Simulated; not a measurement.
# NiF3Tl, PBE: a self-consistent calculation at fixed positions

Program: an electronic-structure code (development build), plane waves with its own PAW datasets. The cell is a known structure type with other elements put in, at an estimated volume. It was generated, and needn't be a real material.

## Input

Lengths are in Å, energies in eV and positions fractional. Keys for the starting density, mixing and convergence are left out.

```yaml
crystal:
  lattice:
    - [4.00524562, 0.0, 0.0]
    - [0.0, 4.00524562, 0.0]
    - [0.0, 0.0, 4.00524562]
  atoms:
    - { symbol: Ni, position: [0.0, 0.0, 0.0], spin: 2.0 }
    - { symbol: F, position: [0.5, 0.0, 0.0] }
    - { symbol: F, position: [0.0, 0.5, 0.0] }
    - { symbol: F, position: [0.0, 0.0, 0.5] }
    - { symbol: Tl, position: [0.5, 0.5, 0.5] }
kpoints:
  mp_grid: { grid: [5, 5, 5], shift: [0.5, 0.5, 0.5] }
magnetization:
  spin_polarized: true
scf:
  occupations: { method: fermi_dirac }
hamiltonian:
  pseudopotentials: { kind: paw }
  xc: pbe
basis:
  ecutwfc: 420
```

## Result

- Free energy: -19708.9183 eV per cell, -3941.7837 eV per atom (its zero depends on the PAW datasets)
- Energy extrapolated to zero smearing: -19708.9155 eV per cell
- Valence electrons: 52
- k-points at the start of the run: 10
- Spin: collinear
- Total spin moment of the cell: about 2.0 μB

Electrons near each atom are the smooth valence density's integral over a sphere (radii in Å: Ni 1.38, F 0.96, Tl 1.40). The spheres may overlap, only waves up to 11 Å⁻¹ are summed, and the values aren't ionic charges. The spin moments are the program's own, from other spheres that don't overlap.

| Atom | Electrons | Spin moment, μB |
|---|---|---|
| Ni 1 | 17.64 | 1.68 |
| F 2 | 6.73 | 0.08 |
| F 3 | 6.73 | 0.08 |
| F 4 | 6.73 | 0.08 |
| Tl 5 | 11.12 | 0.00 |

Long-wave Fourier components of the smooth valence density, as its integral over the cell times exp(-iG·r), in electrons:

| h k l | d, Å | Re | Im |
|---|---|---|---|
| 0 0 1 | 4.005 | 12.2 | 0.00 |
| 0 1 0 | 4.005 | 12.2 | 0.00 |
| 1 0 0 | 4.005 | 12.2 | 0.00 |
| 0 1 1 | 2.832 | 14.3 | 0.00 |
| 0 1 -1 | 2.832 | 14.3 | 0.00 |
| 1 0 1 | 2.832 | 14.3 | 0.00 |
| 1 0 -1 | 2.832 | 14.3 | 0.00 |
| 1 1 0 | 2.832 | 14.3 | 0.00 |
| 1 -1 0 | 2.832 | 14.3 | 0.00 |
| 1 1 1 | 2.312 | -7.08 | 0.00 |
| 1 1 -1 | 2.312 | -7.08 | 0.00 |
| 1 -1 1 | 2.312 | -7.08 | 0.00 |
| 1 -1 -1 | 2.312 | -7.08 | 0.00 |
| 0 0 2 | 2.003 | 26.3 | 0.00 |

This state isn't known to be the ground state.
